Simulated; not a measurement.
# Cu4Si2O8, PBE: a self-consistent calculation at fixed positions

Program: an electronic-structure code (development build), plane waves with its own PAW datasets. The cell is a known structure type with other elements put in, at an estimated volume. It was generated, and needn't be a real material.

## Input

Lengths are in Å, energies in eV and positions fractional. Keys for the starting density, mixing and convergence are left out.

```yaml
crystal:
  lattice:
    - [0.0, 4.16916763, 4.16916763]
    - [4.16916763, 0.0, 4.16916763]
    - [4.16916763, 4.16916763, 0.0]
  atoms:
    - { symbol: Cu, position: [0.625, 0.625, 0.625], spin: 1.0 }
    - { symbol: Cu, position: [0.125, 0.625, 0.625], spin: 1.0 }
    - { symbol: Cu, position: [0.625, 0.625, 0.125], spin: 1.0 }
    - { symbol: Cu, position: [0.625, 0.125, 0.625], spin: 1.0 }
    - { symbol: Si, position: [0.0, 0.0, 0.0] }
    - { symbol: Si, position: [0.25, 0.25, 0.25] }
    - { symbol: O, position: [0.3678, 0.3678, 0.3678] }
    - { symbol: O, position: [0.3534, 0.8822, 0.8822] }
    - { symbol: O, position: [0.3678, 0.3678, 0.8966] }
    - { symbol: O, position: [0.8822, 0.3534, 0.8822] }
    - { symbol: O, position: [0.8966, 0.3678, 0.3678] }
    - { symbol: O, position: [0.8822, 0.8822, 0.8822] }
    - { symbol: O, position: [0.3678, 0.8966, 0.3678] }
    - { symbol: O, position: [0.8822, 0.8822, 0.3534] }
kpoints:
  mp_grid: { grid: [4, 4, 4], shift: [0.0, 0.0, 0.0] }
magnetization:
  spin_polarized: true
scf:
  occupations: { method: fermi_dirac, width: 0.0126 }
hamiltonian:
  pseudopotentials: { kind: paw }
  xc: pbe
basis:
  ecutwfc: 420
```

## Result

- Free energy: -32309.9100 eV per cell, -2307.8507 eV per atom (its zero depends on the PAW datasets)
- Energy extrapolated to zero smearing: -32309.9071 eV per cell
- Valence electrons: 132
- k-points at the start of the run: 8
- Spin: collinear
- Total spin moment of the cell: about 4.0 μB

Electrons near each atom are the smooth valence density's integral over a sphere (radii in Å: Cu 1.40, Si 1.40, O 0.95). The spheres may overlap, only waves up to 11 Å⁻¹ are summed, and the values aren't ionic charges. The spin moments are the program's own, from other spheres that don't overlap.

| Atom | Electrons | Spin moment, μB |
|---|---|---|
| Cu 1 | 18.48 | 0.61 |
| Cu 2 | 18.48 | 0.61 |
| Cu 3 | 18.48 | 0.61 |
| Cu 4 | 18.48 | 0.61 |
| Si 5 | 5.92 | 0.00 |
| Si 6 | 5.92 | 0.00 |
| O 7 | 5.73 | 0.17 |
| O 8 | 5.73 | 0.17 |
| O 9 | 5.73 | 0.17 |
| O 10 | 5.73 | 0.17 |
| O 11 | 5.73 | 0.17 |
| O 12 | 5.73 | 0.17 |
| O 13 | 5.73 | 0.17 |
| O 14 | 5.73 | 0.17 |

Long-wave Fourier components of the smooth valence density, as its integral over the cell times exp(-iG·r), in electrons:

| h k l | d, Å | Re | Im |
|---|---|---|---|
| 0 0 1 | 4.814 | -19.4 | 19.4 |
| 0 1 0 | 4.814 | -19.4 | 19.4 |
| 1 0 0 | 4.814 | -19.4 | 19.4 |
| 1 1 1 | 4.814 | -19.4 | -19.4 |
| 1 2 1 | 2.948 | 1.90 | 0.00 |
| 2 1 1 | 2.948 | 1.90 | 0.00 |
| 0 1 -1 | 2.948 | 1.90 | 0.00 |
| 1 0 -1 | 2.948 | 1.90 | 0.00 |
| 1 1 2 | 2.948 | 1.90 | 0.00 |
| 1 -1 0 | 2.948 | 1.90 | 0.00 |
| 0 1 2 | 2.514 | 19.8 | 19.8 |
| 0 2 1 | 2.514 | 19.8 | 19.8 |
| 1 0 2 | 2.514 | 19.8 | 19.8 |
| 1 1 -1 | 2.514 | 19.8 | -19.8 |

This state isn't known to be the ground state.
